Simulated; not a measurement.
# S4In4, HSE06: a self-consistent calculation at fixed positions

Program: an electronic-structure code (development build), plane waves with its own PAW datasets. The cell is a known structure type with other elements put in, at an estimated volume. It was generated, and needn't be a real material.

## Input

Lengths are in Å, energies in eV and positions fractional. Keys for the starting density, mixing and convergence are left out.

```yaml
crystal:
  lattice:
    - [4.546497, 0.0, 0.0]
    - [2.273249, -6.782656, 0.0]
    - [0.0, 0.0, -6.782656]
  atoms:
    - { symbol: S, position: [0.4461, 0.1078, 0.75] }
    - { symbol: S, position: [0.5539, 0.8922, 0.25] }
    - { symbol: In, position: [0.0966, 0.8068, 0.9435] }
    - { symbol: In, position: [0.9034, 0.1932, 0.4435] }
    - { symbol: In, position: [0.9034, 0.1932, 0.0565] }
    - { symbol: In, position: [0.0966, 0.8068, 0.5565] }
    - { symbol: S, position: [0.7264, 0.5472, 0.75] }
    - { symbol: S, position: [0.2736, 0.4528, 0.25] }
kpoints:
  mp_grid: { grid: [3, 2, 2], shift: [0, 0, 0] }
magnetization:
  spin_polarized: false
scf:
  occupations: { method: fermi_dirac }
hamiltonian:
  pseudopotentials: { kind: paw }
  xc: hse06
basis:
  ecutwfc: 420
```

## Result

The hybrid ran on the mesh above. Its free energy and density were then corrected to a 4×3×3 mesh, by adding the change that a PBE run showed between the two meshes.

- Free energy: -26014.3735 eV per cell, -3251.7967 eV per atom (its zero depends on the PAW datasets)
- Valence electrons: 76
- k-points at the start of the run: 8
- Spin: not polarised

Electrons near each atom are the smooth valence density's integral over a sphere (radii in Å: S 1.32, In 1.40). The spheres may overlap, only waves up to 11 Å⁻¹ are summed, and the values aren't ionic charges.

| Atom | Electrons |
|---|---|
| S 1 | 5.06 |
| S 2 | 5.06 |
| In 3 | 11.26 |
| In 4 | 11.26 |
| In 5 | 11.26 |
| In 6 | 11.26 |
| S 7 | 5.03 |
| S 8 | 5.03 |

Long-wave Fourier components of the smooth valence density, as the integral over the cell of the density times exp(-iG·r), in electrons:

| h k l | d, Å | Re | Im |
|---|---|---|---|
| 0 1 0 | 6.783 | 14.0 | 0.00 |
| 0 1 1 | 4.796 | -10.2 | 0.00 |
| 0 1 -1 | 4.796 | 10.2 | 0.00 |
| 1 0 0 | 4.311 | 22.4 | 0.00 |
| 1 1 0 | 4.311 | 22.4 | 0.00 |
| 1 0 1 | 3.638 | 2.42 | 0.00 |
| 1 0 -1 | 3.638 | -2.42 | 0.00 |
| 1 1 1 | 3.638 | -2.41 | 0.00 |
| 1 1 -1 | 3.638 | 2.41 | 0.00 |
| 0 2 0 | 3.391 | -18.1 | 0.00 |
| 0 0 2 | 3.391 | 12.2 | 0.00 |
| 1 2 0 | 3.206 | -8.13 | 0.00 |
| 1 -1 0 | 3.206 | -8.14 | 0.00 |
| 0 2 1 | 3.033 | 1.01 | 0.00 |

This state isn't known to be the ground state.
